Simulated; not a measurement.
# CuNi2S4, RPBE: a self-consistent calculation at fixed positions

Program: an electronic-structure code (development build), plane waves with its own PAW datasets. The cell is a known structure type with other elements put in, at an estimated volume. It was generated, and needn't be a real material.

## Input

Lengths are in Å, energies in eV and positions fractional. Keys for the starting density, mixing and convergence are left out.

```yaml
crystal:
  lattice:
    - [0.0, 3.39778351, 0.0]
    - [5.88507561, 0.0, 0.0]
    - [-2.932227, 1.69889125, -5.90582594]
  atoms:
    - { symbol: Cu, position: [0.0, 0.0, 0.0], spin: 1, spin_axis: [-0.37339, -0.71107, 0.59579] }
    - { symbol: Ni, position: [0.25, 0.75, 0.5], spin: 2, spin_axis: [-0.4791, 0.81401, 0.3284] }
    - { symbol: Ni, position: [0.75, 0.25, 0.5], spin: 2, spin_axis: [0.46105, 0.76738, 0.44561] }
    - { symbol: S, position: [0.375, 0.95833, 0.25] }
    - { symbol: S, position: [0.625, 0.04167, 0.75] }
    - { symbol: S, position: [0.875, 0.45833, 0.25] }
    - { symbol: S, position: [0.125, 0.54167, 0.75] }
kpoints:
  mp_grid: { grid: [6, 4, 3], shift: [0.5, 0.5, 0.5] }
magnetization:
  noncollinear: true
  spin_orbit: false
scf:
  occupations: { method: fermi_dirac }
hamiltonian:
  pseudopotentials: { kind: paw }
  xc: rpbe
basis:
  ecutwfc: 420
```

## Result

- Free energy: -21942.3309 eV per cell, -3134.6187 eV per atom (its zero depends on the PAW datasets)
- Energy extrapolated to zero smearing: -21942.2407 eV per cell
- Valence electrons: 79
- k-points at the start of the run: 72
- Spin: spinor wavefunctions, with every site's spin moment under 0.01 μB

Electrons near each atom are the smooth valence density's integral over a sphere (radii in Å: Cu 1.40, Ni 1.38, S 1.32). The spheres may overlap, only waves up to 11 Å⁻¹ are summed, and the values aren't ionic charges.

| Atom | Electrons |
|---|---|
| Cu 1 | 18.52 |
| Ni 2 | 17.44 |
| Ni 3 | 17.44 |
| S 4 | 5.30 |
| S 5 | 5.30 |
| S 6 | 5.20 |
| S 7 | 5.20 |

Long-wave Fourier components of the smooth valence density, as its integral over the cell times exp(-iG·r), in electrons:

| h k l | d, Å | Re | Im |
|---|---|---|---|
| 0 0 1 | 5.906 | -15.5 | 0.00 |
| 0 1 0 | 5.271 | 17.1 | 0.00 |
| 0 1 -1 | 5.264 | 17.1 | 0.00 |
| 0 1 1 | 3.275 | 15.0 | 0.00 |
| 0 1 -2 | 3.270 | 14.9 | 0.00 |
| 1 0 1 | 3.265 | 15.0 | 0.00 |
| 1 0 0 | 3.265 | 15.0 | 0.00 |
| 0 0 2 | 2.953 | 31.3 | 0.00 |
| 1 1 0 | 2.943 | 36.2 | 0.00 |
| 1 -1 1 | 2.943 | 36.2 | 0.00 |
| 0 2 -1 | 2.942 | 36.2 | 0.00 |
| 0 2 0 | 2.636 | -4.79 | 0.00 |
| 1 1 1 | 2.635 | -18.5 | 0.00 |
| 1 -1 0 | 2.635 | -18.5 | 0.00 |

This state isn't known to be the ground state.
